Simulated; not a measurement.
# W4Hf2, HSE06: a self-consistent calculation at fixed positions

Program: an electronic-structure code (development build), plane waves with its own PAW datasets. The cell is strained, with displaced atoms. It was generated, and needn't be a real material.

## Input

Lengths are in Å, energies in eV and positions fractional. Keys for the starting density, mixing and convergence are left out.

```yaml
crystal:
  lattice:
    - [-0.001493, 3.798041, 3.776704]
    - [3.80762, 0.011293, 3.763919]
    - [3.811434, 3.789069, 0.007479]
  atoms:
    - { symbol: W, position: [0.649648, 0.628007, 0.636987], spin: 1.0 }
    - { symbol: W, position: [0.124811, 0.588259, 0.633153], spin: 1.0 }
    - { symbol: W, position: [0.682534, 0.616482, 0.108758], spin: 1.0 }
    - { symbol: W, position: [0.60849, 0.131134, 0.615782], spin: 1.0 }
    - { symbol: Hf, position: [0.960029, 0.034165, 0.003254] }
    - { symbol: Hf, position: [0.269674, 0.268544, 0.255218] }
kpoints:
  mp_grid: { grid: [3, 3, 3], shift: [0, 0, 0] }
magnetization:
  spin_polarized: true
scf:
  occupations: { method: fermi_dirac }
hamiltonian:
  pseudopotentials: { kind: paw }
  xc: hse06
basis:
  ecutwfc: 420
```

## Result

The hybrid ran on the mesh above. Its free energy and density were then corrected to a 4×4×4 mesh, by adding the change that a PBE run showed between the two meshes.

- Free energy: -72984.9666 eV per cell, -12164.1611 eV per atom (its zero depends on the PAW datasets)
- Valence electrons: 108
- k-points at the start of the run: 14
- Spin: collinear, with every site's spin moment under 0.01 μB

Electrons near each atom are the smooth valence density's integral over a sphere (radii in Å: W 1.40, Hf 1.40). The spheres may overlap, only waves up to 11 Å⁻¹ are summed, and the values aren't ionic charges.

| Atom | Electrons |
|---|---|
| W 1 | 12.83 |
| W 2 | 12.87 |
| W 3 | 12.77 |
| W 4 | 12.76 |
| Hf 5 | 23.98 |
| Hf 6 | 23.93 |

Long-wave Fourier components of the smooth valence density, as its integral over the cell times exp(-iG·r), in electrons:

| h k l | d, Å | Re | Im |
|---|---|---|---|
| 1 0 0 | 4.383 | 6.97 | 1.07 |
| 1 1 1 | 4.381 | 15.0 | 3.84 |
| 0 0 1 | 4.369 | 7.23 | -5.89 |
| 0 1 0 | 4.363 | 1.78 | -13.5 |
| 0 1 1 | 3.810 | -1.15 | -1.63 |
| 1 0 1 | 3.788 | 1.95 | 7.69 |
| 1 1 0 | 3.767 | -6.61 | 5.75 |
| 1 1 2 | 2.687 | 31.5 | -0.22 |
| 1 -1 0 | 2.686 | 30.0 | 4.15 |
| 1 0 -1 | 2.681 | 32.0 | 5.10 |
| 2 1 1 | 2.678 | 29.6 | -2.54 |
| 1 2 1 | 2.677 | 30.1 | -6.41 |
| 0 1 -1 | 2.664 | 31.3 | -1.33 |
| 1 -1 -1 | 2.296 | 20.3 | 25.1 |

This state isn't known to be the ground state.
